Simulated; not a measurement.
# Br8PdGa2, PBE: a self-consistent calculation at fixed positions

Program: an electronic-structure code (development build), plane waves with its own PAW datasets. The cell is disordered. It was generated, and needn't be a real material.

## Input

Lengths are in Å, energies in eV and positions fractional. Keys for the starting density, mixing and convergence are left out.

```yaml
crystal:
  lattice:
    - [6.391967, 0.935794, 0.297478]
    - [-0.460532, 8.438184, -1.008043]
    - [-0.683006, -0.065686, 7.210271]
  atoms:
    - { symbol: Br, position: [0.367322, 0.234749, 0.043792] }
    - { symbol: Br, position: [0.888549, 0.363383, 0.578991] }
    - { symbol: Br, position: [0.585607, 0.967404, 0.279363] }
    - { symbol: Br, position: [0.269316, 0.57633, 0.919727] }
    - { symbol: Br, position: [0.42339, 0.702629, 0.542966] }
    - { symbol: Br, position: [0.083744, 0.938418, 0.963494] }
    - { symbol: Pd, position: [0.092364, 0.003931, 0.435792] }
    - { symbol: Br, position: [0.759258, 0.658085, 0.890633] }
    - { symbol: Br, position: [0.878691, 0.654354, 0.345115] }
    - { symbol: Ga, position: [0.679477, 0.063705, 0.727055] }
    - { symbol: Ga, position: [0.390631, 0.320398, 0.498021] }
kpoints:
  mp_grid: { grid: [3, 2, 3], shift: [0.0, 0.0, 0.5] }
magnetization:
  spin_polarized: false
scf:
  occupations: { method: fermi_dirac }
  lower_state_search: "off"
hamiltonian:
  pseudopotentials: { kind: paw }
  xc: pbe
basis:
  ecutwfc: 420
```

## Result

- Free energy: -36801.4001 eV per cell, -3345.5818 eV per atom (its zero depends on the PAW datasets)
- Energy extrapolated to zero smearing: -36801.1193 eV per cell
- Valence electrons: 100
- k-points at the start of the run: 10
- Spin: not polarised

Electrons near each atom are the smooth valence density's integral over a sphere (radii in Å: Br 1.40, Pd 1.40, Ga 1.40). The spheres may overlap, only waves up to 11 Å⁻¹ are summed, and the values aren't ionic charges.

| Atom | Electrons |
|---|---|
| Br 1 | 5.84 |
| Br 2 | 5.88 |
| Br 3 | 5.84 |
| Br 4 | 5.77 |
| Br 5 | 5.84 |
| Br 6 | 5.83 |
| Pd 7 | 16.72 |
| Br 8 | 5.76 |
| Br 9 | 5.79 |
| Ga 10 | 11.41 |
| Ga 11 | 11.41 |

Long-wave Fourier components of the smooth valence density, as its integral over the cell times exp(-iG·r), in electrons:

| h k l | d, Å | Re | Im |
|---|---|---|---|
| 0 1 0 | 8.421 | 16.9 | -4.14 |
| 0 0 1 | 7.184 | -22.7 | 5.08 |
| 1 0 0 | 6.439 | -1.13 | -4.84 |
| 0 1 -1 | 5.815 | -10.2 | 13.5 |
| 1 1 0 | 5.323 | 2.47 | 11.0 |
| 0 1 1 | 5.171 | -3.31 | 5.91 |
| 1 -1 0 | 4.930 | 14.3 | -7.08 |
| 1 0 -1 | 4.890 | 7.62 | 9.29 |
| 1 0 1 | 4.705 | -11.8 | -2.06 |
| 1 1 -1 | 4.513 | -0.39 | 1.33 |
| 0 2 0 | 4.210 | 12.5 | -5.96 |
| 1 -1 1 | 4.142 | -19.9 | -8.28 |
| 1 1 1 | 4.073 | -15.4 | 9.07 |
| 1 -1 -1 | 3.992 | 4.31 | 13.3 |

This state isn't known to be the ground state.
